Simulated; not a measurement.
# W2O4, r2SCAN +U: a self-consistent calculation at fixed positions

Program: an electronic-structure code (development build), plane waves with its own PAW datasets. The cell is a known structure type with other elements put in, at an estimated volume. It was generated, and needn't be a real material.

## Input

Lengths are in Å, energies in eV and positions fractional. Keys for the starting density, mixing and convergence are left out.

```yaml
crystal:
  lattice:
    - [4.72405404, 0.0, 0.0]
    - [0.0, 4.72405404, 0.0]
    - [0.0, 0.0, 3.10536484]
  atoms:
    - { symbol: W, position: [0.0, 0.0, 0.0], spin: 2.0 }
    - { symbol: W, position: [0.5, 0.5, 0.5], spin: 2.0 }
    - { symbol: O, position: [0.304, 0.304, 0.0] }
    - { symbol: O, position: [0.696, 0.696, 0.0] }
    - { symbol: O, position: [0.804, 0.196, 0.5] }
    - { symbol: O, position: [0.196, 0.804, 0.5] }
kpoints:
  mp_grid: { grid: [4, 4, 6], shift: [0.5, 0.5, 0.5] }
magnetization:
  spin_polarized: true
scf:
  occupations: { method: fermi_dirac, width: 0.0126 }
hamiltonian:
  pseudopotentials: { kind: paw }
  xc: r2scan
  hubbard:
    projectors: all-electron-ortho-atomic
    sites: [{ species: W, l: d, u_eff: 1.47 }]
basis:
  ecutwfc: 500
```

## Result

- Free energy: -23067.0457 eV per cell, -3844.5076 eV per atom (its zero depends on the PAW datasets)
- Energy extrapolated to zero smearing: -23067.0456 eV per cell
- Valence electrons: 52
- k-points at the start of the run: 9
- Spin: collinear
- Total spin moment of the cell: about 4.0 μB

Electrons near each atom are the smooth valence density's integral over a sphere (radii in Å: W 1.40, O 0.95). The spheres may overlap, only waves up to 11 Å⁻¹ are summed, and the values aren't ionic charges. The spin moments are the program's own, from other spheres that don't overlap.

| Atom | Electrons | Spin moment, μB |
|---|---|---|
| W 1 | 12.81 | 1.04 |
| W 2 | 12.81 | 1.04 |
| O 3 | 5.85 | 0.00 |
| O 4 | 5.85 | 0.00 |
| O 5 | 5.85 | 0.00 |
| O 6 | 5.85 | 0.00 |

Long-wave Fourier components of the smooth valence density, as its integral over the cell times exp(-iG·r), in electrons:

| h k l | d, Å | Re | Im |
|---|---|---|---|
| 1 1 0 | 3.340 | 18.2 | 0.00 |
| 1 -1 0 | 3.340 | 18.2 | 0.00 |
| 0 1 1 | 2.595 | 6.76 | 0.00 |
| 0 1 -1 | 2.595 | 6.76 | 0.00 |
| 1 0 1 | 2.595 | 6.76 | 0.00 |
| 1 0 -1 | 2.595 | 6.76 | 0.00 |
| 0 2 0 | 2.362 | -0.78 | 0.00 |
| 2 0 0 | 2.362 | -0.78 | 0.00 |
| 1 1 1 | 2.274 | -12.7 | 0.00 |
| 1 1 -1 | 2.274 | -12.7 | 0.00 |
| 1 -1 1 | 2.274 | 12.7 | 0.00 |
| 1 -1 -1 | 2.274 | 12.7 | 0.00 |
| 1 2 0 | 2.113 | 7.83 | 0.00 |
| 1 -2 0 | 2.113 | -7.83 | 0.00 |

This state isn't known to be the ground state.
